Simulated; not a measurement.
# SnHgK2Se4, PBE: a self-consistent calculation at fixed positions

Program: an electronic-structure code (development build), plane waves with its own PAW datasets. The cell is strained, with displaced atoms. It was generated, and needn't be a real material.

## Input

Lengths are in Å, energies in eV and positions fractional. Keys for the starting density, mixing and convergence are left out.

```yaml
crystal:
  lattice:
    - [-4.077824, 4.054727, 3.533463]
    - [4.096197, -4.030277, 3.526409]
    - [4.048054, 4.000508, -3.505078]
  atoms:
    - { symbol: Sn, position: [0.498521, 0.484088, 0.990081] }
    - { symbol: Hg, position: [0.01319, 0.003738, 0.006786] }
    - { symbol: K, position: [0.507514, 0.006155, 0.50788] }
    - { symbol: K, position: [0.002921, 0.509784, 0.504496] }
    - { symbol: Se, position: [0.571103, 0.567043, 0.665132] }
    - { symbol: Se, position: [0.447035, 0.09584, 0.013015] }
    - { symbol: Se, position: [0.904848, 0.914195, 0.351142] }
    - { symbol: Se, position: [0.092271, 0.432493, 0.989479] }
kpoints:
  mp_grid: { grid: [4, 4, 3], shift: [0.0, 0.0, 0.5] }
magnetization:
  spin_polarized: false
scf:
  occupations: { method: fermi_dirac }
  lower_state_search: "off"
hamiltonian:
  pseudopotentials: { kind: paw }
  xc: pbe
basis:
  ecutwfc: 420
```

## Result

- Free energy: -44795.2350 eV per cell, -5599.4044 eV per atom (its zero depends on the PAW datasets)
- Energy extrapolated to zero smearing: -44795.2349 eV per cell
- Valence electrons: 116
- k-points at the start of the run: 26
- Spin: not polarised

Electrons near each atom are the smooth valence density's integral over a sphere (radii in Å: Sn 1.40, Hg 1.40, K 1.40, Se 1.40). The spheres may overlap, only waves up to 11 Å⁻¹ are summed, and the values aren't ionic charges.

| Atom | Electrons |
|---|---|
| Sn 1 | 12.27 |
| Hg 2 | 18.54 |
| K 3 | 7.83 |
| K 4 | 7.83 |
| Se 5 | 15.02 |
| Se 6 | 15.01 |
| Se 7 | 14.95 |
| Se 8 | 14.97 |

Long-wave Fourier components of the smooth valence density, as its integral over the cell times exp(-iG·r), in electrons:

| h k l | d, Å | Re | Im |
|---|---|---|---|
| 1 -1 0 | 5.748 | 26.6 | -1.28 |
| 0 0 1 | 5.706 | 26.9 | 1.12 |
| 0 1 0 | 5.348 | 3.72 | -2.14 |
| 1 0 0 | 5.328 | 3.05 | 0.40 |
| 1 0 -1 | 5.321 | 2.42 | -1.78 |
| 0 1 -1 | 5.291 | 3.17 | 1.23 |
| 1 -1 -1 | 4.072 | 9.75 | -1.70 |
| 1 -1 1 | 4.027 | 8.37 | -0.95 |
| 1 1 -1 | 3.530 | -12.7 | -0.53 |
| 1 -2 0 | 3.241 | 5.61 | -30.9 |
| 2 -1 -1 | 3.237 | 6.77 | 32.1 |
| 0 1 1 | 3.234 | 3.69 | -37.6 |
| 2 -1 0 | 3.227 | 6.95 | 32.8 |
| 1 0 1 | 3.218 | 3.98 | -33.7 |

This state isn't known to be the ground state.
